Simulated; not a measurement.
# Fe4C4O12, PBE +U: a self-consistent calculation at fixed positions

Program: an electronic-structure code (development build), plane waves with its own PAW datasets. The cell matches entry 9016640 of the Crystallography Open Database, at 1.021 times its volume per atom.

## Input

Lengths are in Å, energies in eV and positions fractional. Keys for the starting density, mixing and convergence are left out.

```yaml
crystal:
  lattice:
    - [0.0, 2.71862921, 10.27830115]
    - [4.70882112, 0.0, 0.0]
    - [0.0, -2.71863928, 5.13915057]
  atoms:
    - { symbol: Fe, position: [0.0, 0.0, 0.0], spin: 4.0 }
    - { symbol: Fe, position: [0.5, 0.5, 0.0], spin: 4.0 }
    - { symbol: Fe, position: [0.0, 0.5, 0.5], spin: -4.0 }
    - { symbol: Fe, position: [0.5, 0.0, 0.5], spin: -4.0 }
    - { symbol: C, position: [0.25, 0.0, 0.25], spin: 0.0 }
    - { symbol: C, position: [0.75, 0.5, 0.25], spin: 0.0 }
    - { symbol: C, position: [0.25, 0.5, 0.75], spin: 0.0 }
    - { symbol: C, position: [0.75, 0.0, 0.75], spin: 0.0 }
    - { symbol: O, position: [0.25, 0.2741, 0.25], spin: 0.0 }
    - { symbol: O, position: [0.75, 0.7741, 0.25], spin: 0.0 }
    - { symbol: O, position: [0.38705, 0.86295, 0.9759], spin: 0.0 }
    - { symbol: O, position: [0.88705, 0.36295, 0.9759], spin: 0.0 }
    - { symbol: O, position: [0.11295, 0.86295, 0.5241], spin: 0.0 }
    - { symbol: O, position: [0.61295, 0.36295, 0.5241], spin: 0.0 }
    - { symbol: O, position: [0.25, 0.2259, 0.75], spin: 0.0 }
    - { symbol: O, position: [0.75, 0.7259, 0.75], spin: 0.0 }
    - { symbol: O, position: [0.11295, 0.63705, 0.0241], spin: 0.0 }
    - { symbol: O, position: [0.61295, 0.13705, 0.0241], spin: 0.0 }
    - { symbol: O, position: [0.38705, 0.63705, 0.4759], spin: 0.0 }
    - { symbol: O, position: [0.88705, 0.13705, 0.4759], spin: 0.0 }
kpoints:
  mp_grid: { grid: [3, 4, 5], shift: [0.0, 0.5, 0.0] }
magnetization:
  spin_polarized: true
scf:
  occupations: { method: fermi_dirac }
hamiltonian:
  pseudopotentials: { kind: paw }
  xc: pbe
  hubbard:
    projectors: all-electron-ortho-atomic
    sites: [{ species: Fe, l: d, u_eff: 2.1 }]
basis:
  ecutwfc: 420
```

## Result

- Free energy: -25727.2835 eV per cell, -1286.3642 eV per atom (its zero depends on the PAW datasets)
- Energy extrapolated to zero smearing: -25727.2834 eV per cell
- Valence electrons: 152
- k-points at the start of the run: 30 (the crystal's symmetry wasn't imposed)
- Spin: collinear
- Total spin moment of the cell: about 0.0 μB

Electrons near each atom are the smooth valence density's integral over a sphere (radii in Å: Fe 1.40, C 1.06, O 0.95). The spheres may overlap, only waves up to 11 Å⁻¹ are summed, and the values aren't ionic charges. The spin moments are the program's own, from other spheres that don't overlap.

| Atom | Electrons | Spin moment, μB |
|---|---|---|
| Fe 1 | 15.25 | 3.44 |
| Fe 2 | 15.25 | 3.44 |
| Fe 3 | 15.25 | -3.44 |
| Fe 4 | 15.25 | -3.44 |
| C 5 | 5.91 | 0.00 |
| C 6 | 5.91 | 0.00 |
| C 7 | 5.91 | 0.00 |
| C 8 | 5.91 | 0.00 |
| O 9 | 5.97 | 0.00 |
| O 10 | 5.97 | 0.00 |
| O 11 | 5.97 | 0.00 |
| O 12 | 5.97 | 0.00 |
| O 13 | 5.97 | 0.00 |
| O 14 | 5.97 | 0.00 |
| O 15 | 5.97 | 0.00 |
| O 16 | 5.97 | 0.00 |
| O 17 | 5.97 | 0.00 |
| O 18 | 5.97 | 0.00 |
| O 19 | 5.97 | 0.00 |
| O 20 | 5.97 | 0.00 |

Long-wave Fourier components of the smooth valence density, as its integral over the cell times exp(-iG·r), in electrons:

| h k l | d, Å | Re | Im |
|---|---|---|---|
| 1 1 1 | 3.605 | 26.0 | 0.00 |
| 1 -1 1 | 3.605 | 26.0 | 0.00 |
| 2 0 0 | 3.605 | 26.1 | 0.00 |
| 2 1 1 | 3.472 | 0.03 | 0.00 |
| 2 -1 1 | 3.472 | 0.03 | 0.00 |
| 0 1 1 | 3.023 | 0.04 | 0.00 |
| 0 1 -1 | 3.023 | 0.04 | 0.00 |
| 3 0 2 | 2.884 | 0.11 | 0.00 |
| 2 1 0 | 2.862 | 0.08 | 0.00 |
| 2 -1 0 | 2.862 | -0.08 | 0.00 |
| 2 0 2 | 2.801 | 62.6 | 0.00 |
| 3 1 1 | 2.801 | 62.8 | 0.00 |
| 3 -1 1 | 2.801 | 62.8 | 0.00 |
| 4 0 2 | 2.570 | -13.2 | 0.00 |

This state isn't known to be the ground state.
